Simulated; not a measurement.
# Pt16Ti16H, r2SCAN: a self-consistent calculation at fixed positions

Program: an electronic-structure code (development build), plane waves with its own PAW datasets. The cell is a crystal's, with a point defect. It was generated, and needn't be a real material.

## Input

Lengths are in Å, energies in eV and positions fractional. Keys for the starting density, mixing and convergence are left out.

```yaml
crystal:
  lattice:
    - [6.516201, 3.247318, -0.011052]
    - [-6.538109, 9.785767, 0.032836]
    - [-0.016498, 0.010892, 6.521736]
  atoms:
    - { symbol: Pt, position: [0.984729, 0.995225, 0.003119] }
    - { symbol: Pt, position: [0.996588, 0.997647, 0.501647] }
    - { symbol: Pt, position: [0.25136, 0.24838, 0.000758] }
    - { symbol: Pt, position: [0.269201, 0.254698, 0.499004] }
    - { symbol: Pt, position: [0.498777, 0.495928, 0.008425] }
    - { symbol: Pt, position: [0.503358, 0.508105, 0.495957] }
    - { symbol: Pt, position: [0.750953, 0.74571, 0.990855] }
    - { symbol: Pt, position: [0.755061, 0.753947, 0.500318] }
    - { symbol: Pt, position: [0.641322, 0.123825, 0.004203] }
    - { symbol: Pt, position: [0.623068, 0.12075, 0.480733] }
    - { symbol: Pt, position: [0.872432, 0.378515, 0.006444] }
    - { symbol: Pt, position: [0.883904, 0.369881, 0.507939] }
    - { symbol: Pt, position: [0.140226, 0.625921, 0.001956] }
    - { symbol: Pt, position: [0.11725, 0.620501, 0.493151] }
    - { symbol: Pt, position: [0.366896, 0.879704, 0.015937] }
    - { symbol: Pt, position: [0.369952, 0.874609, 0.497219] }
    - { symbol: Ti, position: [0.318538, 0.058192, 0.253776] }
    - { symbol: Ti, position: [0.319467, 0.063583, 0.751555] }
    - { symbol: Ti, position: [0.569008, 0.311892, 0.249804] }
    - { symbol: Ti, position: [0.563999, 0.309504, 0.745724] }
    - { symbol: Ti, position: [0.805108, 0.567346, 0.26168] }
    - { symbol: Ti, position: [0.813088, 0.566248, 0.748536] }
    - { symbol: Ti, position: [0.060342, 0.812651, 0.262337] }
    - { symbol: Ti, position: [0.053307, 0.819642, 0.747453] }
    - { symbol: Ti, position: [0.943717, 0.195371, 0.249302] }
    - { symbol: Ti, position: [0.9306, 0.192877, 0.751948] }
    - { symbol: Ti, position: [0.190131, 0.430327, 0.250621] }
    - { symbol: Ti, position: [0.197113, 0.433102, 0.766185] }
    - { symbol: Ti, position: [0.441358, 0.685398, 0.263202] }
    - { symbol: Ti, position: [0.437994, 0.687859, 0.745743] }
    - { symbol: Ti, position: [0.67316, 0.938073, 0.242923] }
    - { symbol: Ti, position: [0.689937, 0.945648, 0.74591] }
    - { symbol: H, position: [0.352026, 0.603721, 0.999031] }
kpoints:
  mp_grid: { grid: [3, 2, 3], shift: [0.5, 0.5, 0.0] }
magnetization:
  spin_polarized: false
scf:
  occupations: { method: fermi_dirac }
  lower_state_search: "off"
hamiltonian:
  pseudopotentials: { kind: paw }
  xc: r2scan
total_charge: 1
basis:
  ecutwfc: 500
```

## Result

- Free energy: -240716.1767 eV per cell, -7294.4296 eV per atom (its zero depends on the PAW datasets)
- Energy extrapolated to zero smearing: -240715.4187 eV per cell
- Valence electrons: 480
- k-points at the start of the run: 9
- Spin: not polarised

Electrons near each atom are the smooth valence density's integral over a sphere (radii in Å: Pt 1.40, Ti 1.40, H 0.66). The spheres may overlap, only waves up to 11 Å⁻¹ are summed, and the values aren't ionic charges.

| Atom | Electrons |
|---|---|
| Pt 1 | 16.97 |
| Pt 2 | 16.98 |
| Pt 3 | 17.00 |
| Pt 4 | 17.00 |
| Pt 5 | 17.11 |
| Pt 6 | 17.02 |
| Pt 7 | 16.98 |
| Pt 8 | 17.03 |
| Pt 9 | 17.03 |
| Pt 10 | 17.03 |
| Pt 11 | 16.99 |
| Pt 12 | 16.99 |
| Pt 13 | 17.14 |
| Pt 14 | 16.97 |
| Pt 15 | 16.99 |
| Pt 16 | 17.01 |
| Ti 17 | 10.73 |
| Ti 18 | 10.64 |
| Ti 19 | 10.72 |
| Ti 20 | 10.68 |
| Ti 21 | 10.72 |
| Ti 22 | 10.68 |
| Ti 23 | 10.72 |
| Ti 24 | 10.71 |
| Ti 25 | 10.71 |
| Ti 26 | 10.69 |
| Ti 27 | 10.73 |
| Ti 28 | 10.70 |
| Ti 29 | 10.77 |
| Ti 30 | 10.73 |
| Ti 31 | 10.76 |
| Ti 32 | 10.71 |
| H 33 | 0.83 |

Long-wave Fourier components of the smooth valence density, as its integral over the cell times exp(-iG·r), in electrons:

| h k l | d, Å | Re | Im |
|---|---|---|---|
| 0 1 0 | 11.675 | 0.10 | 0.21 |
| 1 0 0 | 7.222 | -2.58 | 2.03 |
| 0 0 1 | 6.522 | -1.14 | -5.58 |
| 1 -1 0 | 6.522 | 0.26 | 1.97 |
| 0 2 0 | 5.837 | 0.97 | 1.42 |
| 1 1 0 | 5.822 | 1.22 | 4.53 |
| 0 1 1 | 5.706 | -0.80 | -3.19 |
| 0 1 -1 | 5.681 | -0.84 | -2.07 |
| 1 -2 0 | 4.849 | -7.20 | -5.81 |
| 1 0 -1 | 4.846 | 2.62 | -4.37 |
| 1 0 1 | 4.835 | -1.82 | 3.57 |
| 1 -1 -1 | 4.623 | 0.07 | -0.16 |
| 1 -1 1 | 4.600 | -0.03 | 8.73 |
| 0 2 1 | 4.361 | 2.31 | -1.00 |

This state isn't known to be the ground state.
